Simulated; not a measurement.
# Os2Co2Zr, PBE: a self-consistent calculation at fixed positions

Program: an electronic-structure code (development build), plane waves with its own PAW datasets. The cell is a known structure type with other elements put in, then strained and with its atoms displaced. It was generated, and needn't be a real material.

## Input

Lengths are in Å, energies in eV and positions fractional. Keys for the starting density, mixing and convergence are left out.

```yaml
crystal:
  lattice:
    - [-0.117118, 3.770981, -0.017617]
    - [3.627471, -0.117118, -0.102591]
    - [1.889643, 1.850023, -4.933424]
  atoms:
    - { symbol: Os, position: [0.375606, 0.371901, 0.251856] }
    - { symbol: Os, position: [0.639605, 0.613658, 0.752839] }
    - { symbol: Co, position: [0.767769, 0.26612, 0.492058] }
    - { symbol: Co, position: [0.256071, 0.760181, 0.492023] }
    - { symbol: Zr, position: [0.990481, 0.990439, 0.002302] }
kpoints:
  mp_grid: { grid: [5, 5, 4], shift: [0.5, 0.0, 0.5] }
magnetization:
  spin_polarized: false
scf:
  occupations: { method: fermi_dirac, width: 0.0233 }
  lower_state_search: "off"
hamiltonian:
  pseudopotentials: { kind: paw }
  xc: pbe
basis:
  ecutwfc: 420
```

## Result

- Free energy: -37202.1872 eV per cell, -7440.4374 eV per atom (its zero depends on the PAW datasets)
- Energy extrapolated to zero smearing: -37202.1837 eV per cell
- Valence electrons: 78
- k-points at the start of the run: 50
- Spin: not polarised

Electrons near each atom are the smooth valence density's integral over a sphere (radii in Å: Os 1.40, Co 1.39, Zr 1.40). The spheres may overlap, only waves up to 11 Å⁻¹ are summed, and the values aren't ionic charges.

| Atom | Electrons |
|---|---|
| Os 1 | 15.82 |
| Os 2 | 15.60 |
| Co 3 | 18.21 |
| Co 4 | 18.29 |
| Zr 5 | 10.23 |

Long-wave Fourier components of the smooth valence density, as its integral over the cell times exp(-iG·r), in electrons:

| h k l | d, Å | Re | Im |
|---|---|---|---|
| 0 0 1 | 4.867 | -21.0 | -1.63 |
| 1 0 1 | 3.526 | -9.53 | 1.32 |
| 1 0 0 | 3.497 | -6.16 | 1.04 |
| 0 1 1 | 3.455 | -6.91 | -0.14 |
| 0 1 0 | 3.330 | -8.44 | -0.21 |
| 1 -1 0 | 2.696 | -2.61 | -1.70 |
| 1 1 1 | 2.529 | -3.31 | 2.71 |
| 0 1 2 | 2.486 | 14.6 | 0.29 |
| 1 0 2 | 2.473 | 15.0 | -0.59 |
| 1 0 -1 | 2.443 | 14.1 | 0.09 |
| 0 0 2 | 2.434 | 12.6 | 2.54 |
| 1 -1 -1 | 2.392 | 25.4 | -0.80 |
| 0 1 -1 | 2.351 | 13.7 | 0.80 |
| 1 -1 1 | 2.326 | 26.6 | 1.08 |

This state isn't known to be the ground state.
